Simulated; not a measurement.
# AlCu2Mn, HSE06: a self-consistent calculation at fixed positions

Program: an electronic-structure code (development build), plane waves with its own PAW datasets. The cell is strained, with displaced atoms. It was generated, and needn't be a real material.

## Input

Lengths are in Å, energies in eV and positions fractional. Keys for the starting density, mixing and convergence are left out.

```yaml
crystal:
  lattice:
    - [0.068319, 2.960583, 2.98065]
    - [2.966109, 0.069687, 2.979282]
    - [3.091065, 3.084172, -0.05527]
  atoms:
    - { symbol: Al, position: [0.887575, 0.061378, 0.054171] }
    - { symbol: Cu, position: [0.246748, 0.294587, 0.205969], spin: 1.0 }
    - { symbol: Cu, position: [0.7287, 0.802968, 0.768808], spin: 1.0 }
    - { symbol: Mn, position: [0.472769, 0.451925, 0.550802], spin: 4.5 }
kpoints:
  mp_grid: { grid: [3, 3, 3], shift: [0, 0, 0] }
magnetization:
  spin_polarized: true
scf:
  occupations: { method: fermi_dirac }
hamiltonian:
  pseudopotentials: { kind: paw }
  xc: hse06
basis:
  ecutwfc: 420
```

## Result

The hybrid ran on the mesh above. Its free energy and density were then corrected to a 5×5×5 mesh, by adding the change that a PBE run showed between the two meshes.

- Free energy: -17683.9066 eV per cell, -4420.9767 eV per atom (its zero depends on the PAW datasets)
- Valence electrons: 56
- k-points at the start of the run: 14
- Spin: collinear
- Total spin moment of the cell: about 4.4 μB

Electrons near each atom are the smooth valence density's integral over a sphere (radii in Å: Al 1.40, Cu 1.40, Mn 1.40). The spheres may overlap, only waves up to 11 Å⁻¹ are summed, and the values aren't ionic charges. The spin moments are the program's own, from other spheres that don't overlap.

| Atom | Electrons | Spin moment, μB |
|---|---|---|
| Al 1 | 2.47 | -0.03 |
| Cu 2 | 18.93 | 0.06 |
| Cu 3 | 18.94 | 0.09 |
| Mn 4 | 14.41 | 3.82 |

Long-wave Fourier components of the smooth valence density, as its integral over the cell times exp(-iG·r), in electrons:

| h k l | d, Å | Re | Im |
|---|---|---|---|
| 0 0 1 | 3.577 | -3.76 | 3.75 |
| 1 1 1 | 3.490 | -15.3 | -0.97 |
| 1 0 0 | 3.385 | -12.1 | -1.47 |
| 0 1 0 | 3.383 | -9.02 | -3.88 |
| 1 1 0 | 3.007 | -18.8 | 11.7 |
| 0 1 1 | 2.989 | -17.1 | 5.89 |
| 1 0 1 | 2.982 | -17.9 | -5.84 |
| 1 1 2 | 2.183 | 30.6 | -2.92 |
| 1 0 -1 | 2.139 | 30.1 | 3.61 |
| 0 1 -1 | 2.136 | 28.2 | -4.26 |
| 1 2 1 | 2.101 | 27.7 | -6.72 |
| 2 1 1 | 2.100 | 30.7 | 0.70 |
| 1 -1 0 | 2.047 | 28.9 | 7.50 |
| 0 1 2 | 1.848 | -15.3 | 3.69 |

This state isn't known to be the ground state.
